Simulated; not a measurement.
# NaC3H9, r2SCAN: a self-consistent calculation at fixed positions

Program: an electronic-structure code (development build), plane waves with its own PAW datasets. The system is an isolated atom, molecule or cluster in a periodic box.

## Input

Lengths are in Å, energies in eV and positions fractional. Keys for the starting density, mixing and convergence are left out.

```yaml
crystal:
  lattice:
    - [16.066866, 0.0, 0.0]
    - [0.0, 16.066866, 0.0]
    - [0.0, 0.0, 16.066866]
  atoms:
    - { symbol: Na, position: [0.5, 0.5, 0.5] }
    - { symbol: C, position: [0.627510898, 0.5, 0.552383621] }
    - { symbol: H, position: [0.623883603, 0.5, 0.620128061] }
    - { symbol: H, position: [0.66038701, 0.444538812, 0.531272383] }
    - { symbol: H, position: [0.66038701, 0.555461188, 0.531272383] }
    - { symbol: C, position: [0.436244551, 0.610427677, 0.552383621] }
    - { symbol: H, position: [0.438058198, 0.607286348, 0.620128061] }
    - { symbol: H, position: [0.467837293, 0.666629819, 0.531272383] }
    - { symbol: H, position: [0.371775697, 0.611168631, 0.531272383] }
    - { symbol: C, position: [0.436244551, 0.389572323, 0.552383621] }
    - { symbol: H, position: [0.438058198, 0.392713652, 0.620128061] }
    - { symbol: H, position: [0.371775697, 0.388831369, 0.531272383] }
    - { symbol: H, position: [0.467837293, 0.333370181, 0.531272383] }
kpoints:
  mp_grid: { grid: [1, 1, 1], shift: [0.0, 0.0, 0.0] }
magnetization:
  spin_polarized: false
scf:
  occupations: { method: gaussian, width: 0.1376 }
  lower_state_search: "off"
hamiltonian:
  pseudopotentials: { kind: paw }
  xc: r2scan
basis:
  ecutwfc: 500
```

## Result

- Free energy: -2383.0115 eV per cell, -183.3086 eV per atom (its zero depends on the PAW datasets)
- Energy extrapolated to zero smearing: -2382.9339 eV per cell
- Valence electrons: 30
- k-points at the start of the run: 1
- Spin: not polarised

Electrons near each atom are the smooth valence density's integral over a sphere (radii in Å: Na 1.40, C 1.06, H 0.66). The spheres may overlap, only waves up to 11 Å⁻¹ are summed, and the values aren't ionic charges.

| Atom | Electrons |
|---|---|
| Na 1 | 8.61 |
| C 2 | 4.28 |
| H 3 | 0.87 |
| H 4 | 0.87 |
| H 5 | 0.87 |
| C 6 | 4.28 |
| H 7 | 0.87 |
| H 8 | 0.87 |
| H 9 | 0.87 |
| C 10 | 4.28 |
| H 11 | 0.87 |
| H 12 | 0.87 |
| H 13 | 0.87 |

Long-wave Fourier components of the smooth valence density, as its integral over the cell times exp(-iG·r), in electrons:

| h k l | d, Å | Re | Im |
|---|---|---|---|
| 0 0 1 | 16.067 | -28.0 | 7.12 |
| 0 1 0 | 16.067 | -25.7 | 0.00 |
| 1 0 0 | 16.067 | -25.7 | -0.46 |
| 0 1 1 | 11.361 | 24.0 | -5.81 |
| 0 1 -1 | 11.361 | 24.0 | 5.81 |
| 1 0 1 | 11.361 | 24.2 | -5.39 |
| 1 0 -1 | 11.361 | 23.9 | 6.23 |
| 1 1 0 | 11.361 | 21.9 | -0.86 |
| 1 -1 0 | 11.361 | 21.9 | -0.86 |
| 1 1 1 | 9.276 | -20.3 | 5.44 |
| 1 1 -1 | 9.276 | -20.8 | -3.87 |
| 1 -1 1 | 9.276 | -20.3 | 5.44 |
| 1 -1 -1 | 9.276 | -20.8 | -3.87 |
| 0 0 2 | 8.033 | 22.8 | -12.1 |

This state isn't known to be the ground state.
